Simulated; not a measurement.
# Pt5AsMnNbF3, PBE +U: a self-consistent calculation at fixed positions

Program: an electronic-structure code (development build), plane waves with its own PAW datasets. The cell is a stack of two films. It was generated, and needn't be a real material.

## Input

Lengths are in Å, energies in eV and positions fractional. Keys for the starting density, mixing and convergence are left out.

```yaml
crystal:
  lattice:
    - [3.892502, -0.018865, -0.015063]
    - [0.018865, -3.871261, -0.011987]
    - [-0.044352, 0.035296, 11.401401]
  atoms:
    - { symbol: Pt, position: [0.404823, 0.491935, 0.098597] }
    - { symbol: Pt, position: [0.913091, 0.924169, 0.077782] }
    - { symbol: Pt, position: [0.424733, 0.477438, 0.361941] }
    - { symbol: Pt, position: [0.930917, 0.888522, 0.364153] }
    - { symbol: Pt, position: [0.901495, 0.429099, 0.540819] }
    - { symbol: As, position: [0.935581, 0.43792, 0.226833] }
    - { symbol: Mn, position: [0.461566, 0.960402, 0.529853], spin: 4.5 }
    - { symbol: Nb, position: [0.858588, 0.065819, 0.871534], spin: -1.0 }
    - { symbol: F, position: [0.843127, 0.576366, 0.882724] }
    - { symbol: F, position: [0.401591, 0.089131, 0.872907] }
    - { symbol: F, position: [0.855657, 0.136706, 0.706404] }
kpoints:
  mp_grid: { grid: [5, 5, 2], shift: [0.0, 0.5, 0.0] }
magnetization:
  spin_polarized: true
scf:
  occupations: { method: fermi_dirac }
hamiltonian:
  pseudopotentials: { kind: paw }
  xc: pbe
  hubbard:
    projectors: all-electron-ortho-atomic
    sites:
      - { species: Mn, l: d, u_eff: 5.32 }
      - { species: Nb, l: d, u_eff: 3.93 }
basis:
  ecutwfc: 420
```

## Result

- Free energy: -78340.6373 eV per cell, -7121.8761 eV per atom (its zero depends on the PAW datasets)
- Energy extrapolated to zero smearing: -78340.5703 eV per cell
- Valence electrons: 154
- k-points at the start of the run: 26
- Spin: collinear
- Total spin moment of the cell: about 3.9 μB

Electrons near each atom are the smooth valence density's integral over a sphere (radii in Å: Pt 1.40, As 1.40, Mn 1.40, Nb 1.40, F 0.96). The spheres may overlap, only waves up to 11 Å⁻¹ are summed, and the values aren't ionic charges. The spin moments are the program's own, from other spheres that don't overlap.

| Atom | Electrons | Spin moment, μB |
|---|---|---|
| Pt 1 | 17.16 | 0.01 |
| Pt 2 | 17.27 | 0.05 |
| Pt 3 | 17.32 | 0.05 |
| Pt 4 | 17.34 | 0.04 |
| Pt 5 | 17.05 | 0.09 |
| As 6 | 14.85 | 0.00 |
| Mn 7 | 14.15 | 4.36 |
| Nb 8 | 12.41 | -0.41 |
| F 9 | 6.88 | -0.03 |
| F 10 | 6.90 | -0.04 |
| F 11 | 6.78 | 0.02 |

Long-wave Fourier components of the smooth valence density, as its integral over the cell times exp(-iG·r), in electrons:

| h k l | d, Å | Re | Im |
|---|---|---|---|
| 0 0 1 | 11.401 | -5.61 | -26.7 |
| 0 0 2 | 5.700 | 17.0 | 6.86 |
| 1 0 0 | 3.892 | 17.9 | 21.1 |
| 0 1 0 | 3.871 | -4.21 | -3.47 |
| 0 0 3 | 3.800 | -14.0 | -3.37 |
| 1 0 -1 | 3.692 | 13.1 | 3.39 |
| 1 0 1 | 3.675 | -3.62 | -1.98 |
| 0 1 -1 | 3.672 | -6.93 | -21.7 |
| 0 1 1 | 3.659 | 14.7 | 23.8 |
| 1 0 -2 | 3.226 | -8.71 | -1.20 |
| 0 1 -2 | 3.212 | 11.9 | -0.49 |
| 1 0 2 | 3.203 | -12.6 | -3.69 |
| 0 1 2 | 3.193 | 5.00 | 16.4 |
| 0 0 4 | 2.850 | -25.0 | -27.5 |

This state isn't known to be the ground state.
